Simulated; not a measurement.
# Co4Ta2In2Ag4Ho2, PBE: a self-consistent calculation at fixed positions

Program: an electronic-structure code (development build), plane waves with its own PAW datasets. The cell is a stack of two films. It was generated, and needn't be a real material.

## Input

Lengths are in Å, energies in eV and positions fractional. Keys for the starting density, mixing and convergence are left out.

```yaml
crystal:
  lattice:
    - [4.840107, -0.0129, 0.044409]
    - [2.408882, 4.140934, -0.02275]
    - [0.117629, -0.137494, 12.631434]
  atoms:
    - { symbol: Co, position: [0.225728, 0.301969, 0.045731] }
    - { symbol: Co, position: [0.348892, 0.522049, 0.178883] }
    - { symbol: Co, position: [0.180819, 0.844169, 0.04479] }
    - { symbol: Co, position: [0.716944, 0.327811, 0.055805] }
    - { symbol: Ta, position: [0.726375, 0.792972, 0.152211] }
    - { symbol: Ta, position: [0.025743, 0.135882, 0.223262] }
    - { symbol: In, position: [0.408887, 0.7325, 0.356341] }
    - { symbol: In, position: [0.682182, 0.10471, 0.674906] }
    - { symbol: Ag, position: [0.436191, 0.774067, 0.610348] }
    - { symbol: Ag, position: [0.693114, 0.118194, 0.907944] }
    - { symbol: Ag, position: [0.664947, 0.142238, 0.41881] }
    - { symbol: Ag, position: [0.054855, 0.462187, 0.758663] }
    - { symbol: Ho, position: [0.05637, 0.478493, 0.505452] }
    - { symbol: Ho, position: [0.372781, 0.794017, 0.836184] }
kpoints:
  mp_grid: { grid: [4, 4, 2], shift: [0.0, 0.5, 0.0] }
magnetization:
  spin_polarized: false
scf:
  occupations: { method: fermi_dirac }
  lower_state_search: "off"
hamiltonian:
  pseudopotentials: { kind: paw }
  xc: pbe
basis:
  ecutwfc: 420
```

## Result

- Free energy: -104558.4202 eV per cell, -7468.4586 eV per atom (its zero depends on the PAW datasets)
- Energy extrapolated to zero smearing: -104557.5584 eV per cell
- Valence electrons: 238
- k-points at the start of the run: 16
- Spin: not polarised

Electrons near each atom are the smooth valence density's integral over a sphere (radii in Å: Co 1.39, Ta 1.40, In 1.40, Ag 1.40, Ho 1.40). The spheres may overlap, only waves up to 11 Å⁻¹ are summed, and the values aren't ionic charges.

| Atom | Electrons |
|---|---|
| Co 1 | 17.04 |
| Co 2 | 17.37 |
| Co 3 | 17.24 |
| Co 4 | 17.62 |
| Ta 5 | 11.20 |
| Ta 6 | 11.36 |
| In 7 | 11.78 |
| In 8 | 11.58 |
| Ag 9 | 18.21 |
| Ag 10 | 18.41 |
| Ag 11 | 18.18 |
| Ag 12 | 18.13 |
| Ho 13 | 18.99 |
| Ho 14 | 19.04 |

Long-wave Fourier components of the smooth valence density, as its integral over the cell times exp(-iG·r), in electrons:

| h k l | d, Å | Re | Im |
|---|---|---|---|
| 0 0 1 | 12.628 | 27.0 | -1.71 |
| 0 0 2 | 6.314 | 17.3 | -21.1 |
| 0 0 3 | 4.209 | -13.4 | -30.5 |
| 1 0 0 | 4.189 | -16.5 | -15.2 |
| 1 1 0 | 4.171 | 19.9 | 6.71 |
| 0 1 0 | 4.147 | -6.37 | -4.05 |
| 1 0 1 | 4.008 | -0.03 | -10.9 |
| 1 1 1 | 3.966 | 31.0 | -18.7 |
| 0 1 -1 | 3.965 | 16.4 | -17.3 |
| 1 1 -1 | 3.954 | 17.8 | 20.0 |
| 1 0 -1 | 3.944 | 3.58 | -8.19 |
| 0 1 1 | 3.915 | -2.53 | -6.08 |
| 1 0 2 | 3.535 | -10.1 | -2.80 |
| 0 1 -2 | 3.501 | -1.34 | -40.8 |

This state isn't known to be the ground state.
